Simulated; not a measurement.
# La2Cu2Ga6, PBE: a self-consistent calculation at fixed positions

Program: an electronic-structure code (development build), plane waves with its own PAW datasets. The cell is disordered. It was generated, and needn't be a real material.

## Input

Lengths are in Å, energies in eV and positions fractional. Keys for the starting density, mixing and convergence are left out.

```yaml
crystal:
  lattice:
    - [6.004002, 0.829783, 0.203925]
    - [-0.011904, 6.288539, 0.905471]
    - [-0.630746, 0.723346, 5.275656]
  atoms:
    - { symbol: La, position: [0.108449, 0.737892, 0.276032] }
    - { symbol: La, position: [0.633172, 0.582372, 0.496121] }
    - { symbol: Cu, position: [0.763864, 0.074168, 0.490751] }
    - { symbol: Cu, position: [0.478419, 0.381264, 0.089772] }
    - { symbol: Ga, position: [0.490124, 0.849917, 0.850481] }
    - { symbol: Ga, position: [0.142147, 0.339902, 0.830591] }
    - { symbol: Ga, position: [0.370493, 0.213986, 0.533482] }
    - { symbol: Ga, position: [0.965697, 0.718415, 0.781395] }
    - { symbol: Ga, position: [0.729592, 0.071361, 0.012742] }
    - { symbol: Ga, position: [0.892853, 0.37172, 0.156075] }
kpoints:
  mp_grid: { grid: [3, 3, 4], shift: [0.0, 0.0, 0.0] }
magnetization:
  spin_polarized: false
scf:
  occupations: { method: fermi_dirac }
  lower_state_search: "off"
hamiltonian:
  pseudopotentials: { kind: paw }
  xc: pbe
basis:
  ecutwfc: 420
```

## Result

- Free energy: -48448.5144 eV per cell, -4844.8514 eV per atom (its zero depends on the PAW datasets)
- Energy extrapolated to zero smearing: -48448.4241 eV per cell
- Valence electrons: 138
- k-points at the start of the run: 19
- Spin: not polarised

Electrons near each atom are the smooth valence density's integral over a sphere (radii in Å: La 1.40, Cu 1.40, Ga 1.40). The spheres may overlap, only waves up to 11 Å⁻¹ are summed, and the values aren't ionic charges.

| Atom | Electrons |
|---|---|
| La 1 | 8.39 |
| La 2 | 8.38 |
| Cu 3 | 18.62 |
| Cu 4 | 18.64 |
| Ga 5 | 12.08 |
| Ga 6 | 12.23 |
| Ga 7 | 12.21 |
| Ga 8 | 12.35 |
| Ga 9 | 12.24 |
| Ga 10 | 12.33 |

Long-wave Fourier components of the smooth valence density, as its integral over the cell times exp(-iG·r), in electrons:

| h k l | d, Å | Re | Im |
|---|---|---|---|
| 0 1 0 | 6.029 | -1.72 | -21.4 |
| 1 0 0 | 5.971 | -8.30 | 19.2 |
| 0 0 1 | 5.127 | 9.47 | 4.33 |
| 1 1 0 | 4.636 | -3.22 | 30.9 |
| 0 1 1 | 4.611 | -29.6 | 7.96 |
| 1 0 -1 | 4.116 | -12.0 | -7.61 |
| 1 -1 0 | 3.934 | -4.39 | 8.43 |
| 1 1 1 | 3.699 | 2.70 | -30.6 |
| 1 0 1 | 3.697 | 6.57 | -0.80 |
| 1 -1 -1 | 3.602 | 2.67 | -0.09 |
| 0 1 -1 | 3.449 | -1.72 | -10.8 |
| 1 1 -1 | 3.227 | -0.30 | 21.6 |
| 0 2 0 | 3.014 | -10.0 | 10.2 |
| 0 2 1 | 3.001 | 2.66 | 24.6 |

This state isn't known to be the ground state.
